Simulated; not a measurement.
# Pd4Y4K2, PBE: a self-consistent calculation at fixed positions

Program: an electronic-structure code (development build), plane waves with its own PAW datasets. The cell is a known structure type with other elements put in, then strained and with its atoms displaced. It was generated, and needn't be a real material.

## Input

Lengths are in Å, energies in eV and positions fractional. Keys for the starting density, mixing and convergence are left out.

```yaml
crystal:
  lattice:
    - [7.828768, 0.137767, -0.086877]
    - [0.137767, 7.775657, 0.101026]
    - [-0.041814, 0.048624, 3.684484]
  atoms:
    - { symbol: Pd, position: [0.380362, 0.903951, 0.987321] }
    - { symbol: Pd, position: [0.133672, 0.362073, 0.034447] }
    - { symbol: Pd, position: [0.619468, 0.127663, 0.934846] }
    - { symbol: Pd, position: [0.874862, 0.651353, 0.987262] }
    - { symbol: "Y", position: [0.151725, 0.685005, 0.527583] }
    - { symbol: "Y", position: [0.32436, 0.177118, 0.514367] }
    - { symbol: "Y", position: [0.818107, 0.326902, 0.476871] }
    - { symbol: "Y", position: [0.680477, 0.825727, 0.555874] }
    - { symbol: K, position: [0.983495, 0.002122, 0.983734] }
    - { symbol: K, position: [0.486542, 0.460035, 0.996952] }
kpoints:
  mp_grid: { grid: [3, 3, 5], shift: [0.0, 0.5, 0.5] }
magnetization:
  spin_polarized: false
scf:
  occupations: { method: gaussian, width: 0.1108 }
  lower_state_search: "off"
hamiltonian:
  pseudopotentials: { kind: paw }
  xc: pbe
basis:
  ecutwfc: 420
```

## Result

- Free energy: -46363.1223 eV per cell, -4636.3122 eV per atom (its zero depends on the PAW datasets)
- Energy extrapolated to zero smearing: -46363.0975 eV per cell
- Valence electrons: 134
- k-points at the start of the run: 23
- Spin: not polarised

Electrons near each atom are the smooth valence density's integral over a sphere (radii in Å: Pd 1.40, Y 1.40, K 1.40). The spheres may overlap, only waves up to 11 Å⁻¹ are summed, and the values aren't ionic charges.

| Atom | Electrons |
|---|---|
| Pd 1 | 17.39 |
| Pd 2 | 17.39 |
| Pd 3 | 17.49 |
| Pd 4 | 17.47 |
| Y 5 | 8.88 |
| Y 6 | 9.06 |
| Y 7 | 8.89 |
| Y 8 | 9.02 |
| K 9 | 8.09 |
| K 10 | 8.08 |

Long-wave Fourier components of the smooth valence density, as its integral over the cell times exp(-iG·r), in electrons:

| h k l | d, Å | Re | Im |
|---|---|---|---|
| 1 0 0 | 7.824 | -0.34 | 0.55 |
| 0 1 0 | 7.770 | 5.53 | -3.55 |
| 1 1 0 | 5.614 | -28.4 | 6.57 |
| 1 -1 0 | 5.417 | -18.5 | -5.69 |
| 2 0 0 | 3.912 | -2.80 | 1.34 |
| 0 2 0 | 3.885 | -7.42 | 3.19 |
| 0 0 1 | 3.683 | 38.9 | 8.35 |
| 2 1 0 | 3.545 | -17.4 | 3.93 |
| 1 2 0 | 3.530 | 11.1 | -7.19 |
| 2 -1 0 | 3.445 | 20.5 | 1.94 |
| 1 -2 0 | 3.431 | -25.9 | -1.65 |
| 0 1 1 | 3.363 | 0.34 | 5.59 |
| 1 0 -1 | 3.362 | 4.02 | 4.72 |
| 1 0 1 | 3.303 | -6.62 | -7.11 |

This state isn't known to be the ground state.
